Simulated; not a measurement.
# Au4I4, r2SCAN: a self-consistent calculation at fixed positions

Program: an electronic-structure code (development build), plane waves with its own PAW datasets. The cell is disordered. It was generated, and needn't be a real material.

## Input

Lengths are in Å, energies in eV and positions fractional. Keys for the starting density, mixing and convergence are left out.

```yaml
crystal:
  lattice:
    - [7.523275, -0.728877, -0.847249]
    - [-0.565648, 5.962041, -0.491488]
    - [0.718248, 0.559925, 6.460973]
  atoms:
    - { symbol: Au, position: [0.090198, 0.142665, 0.629532] }
    - { symbol: Au, position: [0.542351, 0.409509, 0.654088] }
    - { symbol: Au, position: [0.946247, 0.404034, 0.004005] }
    - { symbol: Au, position: [0.664612, 0.942137, 0.543499] }
    - { symbol: I, position: [0.293281, 0.763402, 0.814185] }
    - { symbol: I, position: [0.455206, 0.189499, 0.180506] }
    - { symbol: I, position: [0.044208, 0.925577, 0.177227] }
    - { symbol: I, position: [0.636246, 0.713098, 0.086098] }
kpoints:
  mp_grid: { grid: [3, 3, 3], shift: [0.0, 0.5, 0.0] }
magnetization:
  spin_polarized: false
scf:
  occupations: { method: gaussian, width: 0.0561 }
  lower_state_search: "off"
hamiltonian:
  pseudopotentials: { kind: paw }
  xc: r2scan
basis:
  ecutwfc: 500
```

## Result

- Free energy: -82759.1835 eV per cell, -10344.8979 eV per atom (its zero depends on the PAW datasets)
- Energy extrapolated to zero smearing: -82759.1830 eV per cell
- Valence electrons: 144
- k-points at the start of the run: 14
- Spin: not polarised

Electrons near each atom are the smooth valence density's integral over a sphere (radii in Å: Au 1.40, I 1.40). The spheres may overlap, only waves up to 11 Å⁻¹ are summed, and the values aren't ionic charges.

| Atom | Electrons |
|---|---|
| Au 1 | 17.55 |
| Au 2 | 17.53 |
| Au 3 | 17.54 |
| Au 4 | 17.55 |
| I 5 | 14.95 |
| I 6 | 14.97 |
| I 7 | 14.92 |
| I 8 | 14.94 |

Long-wave Fourier components of the smooth valence density, as its integral over the cell times exp(-iG·r), in electrons:

| h k l | d, Å | Re | Im |
|---|---|---|---|
| 1 0 0 | 7.482 | -8.76 | 4.31 |
| 0 0 1 | 6.524 | 10.8 | 9.72 |
| 0 1 0 | 5.912 | 14.5 | -3.81 |
| 1 -1 0 | 5.105 | 15.0 | -0.91 |
| 1 0 -1 | 4.944 | 3.35 | 0.02 |
| 1 0 1 | 4.891 | 22.8 | -7.83 |
| 0 1 -1 | 4.399 | -22.5 | 24.0 |
| 0 1 1 | 4.363 | -17.6 | 0.62 |
| 1 1 0 | 4.280 | 4.61 | -15.3 |
| 1 -1 -1 | 4.021 | -1.90 | -3.69 |
| 1 -1 1 | 4.019 | -34.3 | -16.5 |
| 2 0 0 | 3.741 | 30.2 | -28.4 |
| 1 1 -1 | 3.599 | -18.7 | -35.5 |
| 1 1 1 | 3.559 | 7.31 | 1.89 |

This state isn't known to be the ground state.
